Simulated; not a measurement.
# S8Tm4Cu4, r2SCAN: a self-consistent calculation at fixed positions

Program: an electronic-structure code (development build), plane waves with its own PAW datasets. The cell is a known structure type with other elements put in, at an estimated volume. It was generated, and needn't be a real material.

## Input

Lengths are in Å, energies in eV and positions fractional. Keys for the starting density, mixing and convergence are left out.

```yaml
crystal:
  lattice:
    - [13.293171, 0.0, 0.0]
    - [0.0, 3.940492, 0.0]
    - [0.0, 0.0, 6.212642]
  atoms:
    - { symbol: S, position: [0.2935, 0.25, 0.2308] }
    - { symbol: S, position: [0.2065, 0.75, 0.7308] }
    - { symbol: S, position: [0.7935, 0.25, 0.2692] }
    - { symbol: S, position: [0.7065, 0.75, 0.7692] }
    - { symbol: S, position: [0.4622, 0.25, 0.759] }
    - { symbol: S, position: [0.0378, 0.75, 0.259] }
    - { symbol: S, position: [0.9622, 0.25, 0.741] }
    - { symbol: S, position: [0.5378, 0.75, 0.241] }
    - { symbol: Tm, position: [0.13466, 0.25, 0.49264] }
    - { symbol: Tm, position: [0.36534, 0.75, 0.99264] }
    - { symbol: Tm, position: [0.63466, 0.25, 0.00736] }
    - { symbol: Tm, position: [0.86534, 0.75, 0.50736] }
    - { symbol: Cu, position: [0.4478, 0.25, 0.3885] }
    - { symbol: Cu, position: [0.0522, 0.75, 0.8885] }
    - { symbol: Cu, position: [0.9478, 0.25, 0.1115] }
    - { symbol: Cu, position: [0.5522, 0.75, 0.6115] }
kpoints:
  mp_grid: { grid: [2, 5, 3], shift: [0.0, 0.0, 0.0] }
magnetization:
  spin_polarized: false
scf:
  occupations: { method: gaussian, width: 0.019 }
  lower_state_search: standard
hamiltonian:
  pseudopotentials: { kind: paw }
  xc: r2scan
basis:
  ecutwfc: 500
```

## Result

- Free energy: -85481.2828 eV per cell, -5342.5802 eV per atom (its zero depends on the PAW datasets)
- Energy extrapolated to zero smearing: -85481.2759 eV per cell
- Valence electrons: 216
- k-points at the start of the run: 16 (the crystal's symmetry wasn't imposed)
- Spin: not polarised

Electrons near each atom are the smooth valence density's integral over a sphere (radii in Å: S 1.32, Tm 1.40, Cu 1.40). The spheres may overlap, only waves up to 11 Å⁻¹ are summed, and the values aren't ionic charges.

| Atom | Electrons |
|---|---|
| S 1 | 5.48 |
| S 2 | 5.48 |
| S 3 | 5.48 |
| S 4 | 5.48 |
| S 5 | 5.48 |
| S 6 | 5.48 |
| S 7 | 5.48 |
| S 8 | 5.48 |
| Tm 9 | 20.86 |
| Tm 10 | 20.86 |
| Tm 11 | 20.86 |
| Tm 12 | 20.86 |
| Cu 13 | 18.57 |
| Cu 14 | 18.57 |
| Cu 15 | 18.57 |
| Cu 16 | 18.57 |

Long-wave Fourier components of the smooth valence density, as the integral over the cell of the density times exp(-iG·r), in electrons:

| h k l | d, Å | Re | Im |
|---|---|---|---|
| 2 0 0 | 6.647 | 46.8 | 0.00 |
| 1 0 1 | 5.628 | -4.45 | 0.00 |
| 1 0 -1 | 5.628 | -4.45 | 0.00 |
| 2 0 1 | 4.539 | 24.0 | 0.00 |
| 2 0 -1 | 4.539 | -24.0 | 0.00 |
| 3 0 1 | 3.607 | 83.7 | 0.00 |
| 3 0 -1 | 3.607 | 83.7 | 0.00 |
| 2 1 0 | 3.390 | -16.7 | 0.00 |
| 2 -1 0 | 3.390 | 16.7 | 0.00 |
| 0 1 1 | 3.328 | -42.2 | 0.00 |
| 0 1 -1 | 3.328 | 42.2 | 0.00 |
| 4 0 0 | 3.323 | -36.1 | 0.00 |
| 1 1 1 | 3.228 | 62.1 | 0.00 |
| 1 1 -1 | 3.228 | 62.1 | 0.00 |

This state isn't known to be the ground state. Spin polarisation was switched off, and a magnetic state may lie much lower.
